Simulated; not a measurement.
# F6Cs2Cu, PBE: a self-consistent calculation at fixed positions

Program: an electronic-structure code (development build), plane waves with its own PAW datasets. The cell matches entry 1540258 of the Crystallography Open Database, at 1.038 times its volume per atom.

## Input

Lengths are in Å, energies in eV and positions fractional. Keys for the starting density, mixing and convergence are left out.

```yaml
crystal:
  lattice:
    - [-3.17701, 3.17701, 4.489913]
    - [3.17701, -3.17701, 4.489913]
    - [3.17701, 3.17701, -4.489913]
  atoms:
    - { symbol: F, position: [0.199, 0.199, 0.0] }
    - { symbol: F, position: [0.801, 0.801, 0.0] }
    - { symbol: F, position: [0.197, 0.197, 0.394] }
    - { symbol: F, position: [0.197, 0.803, 0.0] }
    - { symbol: F, position: [0.803, 0.803, 0.606] }
    - { symbol: F, position: [0.803, 0.197, 0.0] }
    - { symbol: Cs, position: [0.75, 0.25, 0.5] }
    - { symbol: Cs, position: [0.25, 0.75, 0.5] }
    - { symbol: Cu, position: [0.0, 0.0, 0.0] }
kpoints:
  mp_grid: { grid: [4, 4, 4], shift: [0.0, 0.0, 0.0] }
magnetization:
  spin_polarized: false
scf:
  occupations: { method: fermi_dirac }
  lower_state_search: "off"
hamiltonian:
  pseudopotentials: { kind: paw }
  xc: pbe
basis:
  ecutwfc: 420
```

## Result

- Free energy: -22817.8261 eV per cell, -2535.3140 eV per atom (its zero depends on the PAW datasets)
- Energy extrapolated to zero smearing: -22817.7172 eV per cell
- Valence electrons: 79
- k-points at the start of the run: 13
- Spin: not polarised

Electrons near each atom are the smooth valence density's integral over a sphere (radii in Å: F 0.96, Cs 1.40, Cu 1.40). The spheres may overlap, only waves up to 11 Å⁻¹ are summed, and the values aren't ionic charges.

| Atom | Electrons |
|---|---|
| F 1 | 6.68 |
| F 2 | 6.68 |
| F 3 | 6.68 |
| F 4 | 6.68 |
| F 5 | 6.68 |
| F 6 | 6.68 |
| Cs 7 | 6.65 |
| Cs 8 | 6.65 |
| Cu 9 | 21.17 |

Long-wave Fourier components of the smooth valence density, as its integral over the cell times exp(-iG·r), in electrons:

| h k l | d, Å | Re | Im |
|---|---|---|---|
| 0 1 0 | 5.187 | 29.4 | 0.00 |
| 0 1 -1 | 5.187 | 29.4 | 0.00 |
| 1 0 0 | 5.187 | 29.4 | 0.00 |
| 1 0 -1 | 5.187 | 29.4 | 0.00 |
| 0 0 1 | 4.493 | 21.0 | 0.00 |
| 1 -1 0 | 4.493 | 21.0 | 0.00 |
| 1 1 -1 | 4.490 | 20.8 | 0.00 |
| 1 -1 1 | 3.177 | 14.8 | 0.00 |
| 1 -1 -1 | 3.177 | 14.8 | 0.00 |
| 0 2 -1 | 3.176 | 14.6 | 0.00 |
| 1 1 0 | 3.176 | 14.6 | 0.00 |
| 1 1 -2 | 3.176 | 14.6 | 0.00 |
| 2 0 -1 | 3.176 | 14.6 | 0.00 |
| 0 1 1 | 2.709 | 11.4 | 0.00 |

This state isn't known to be the ground state.
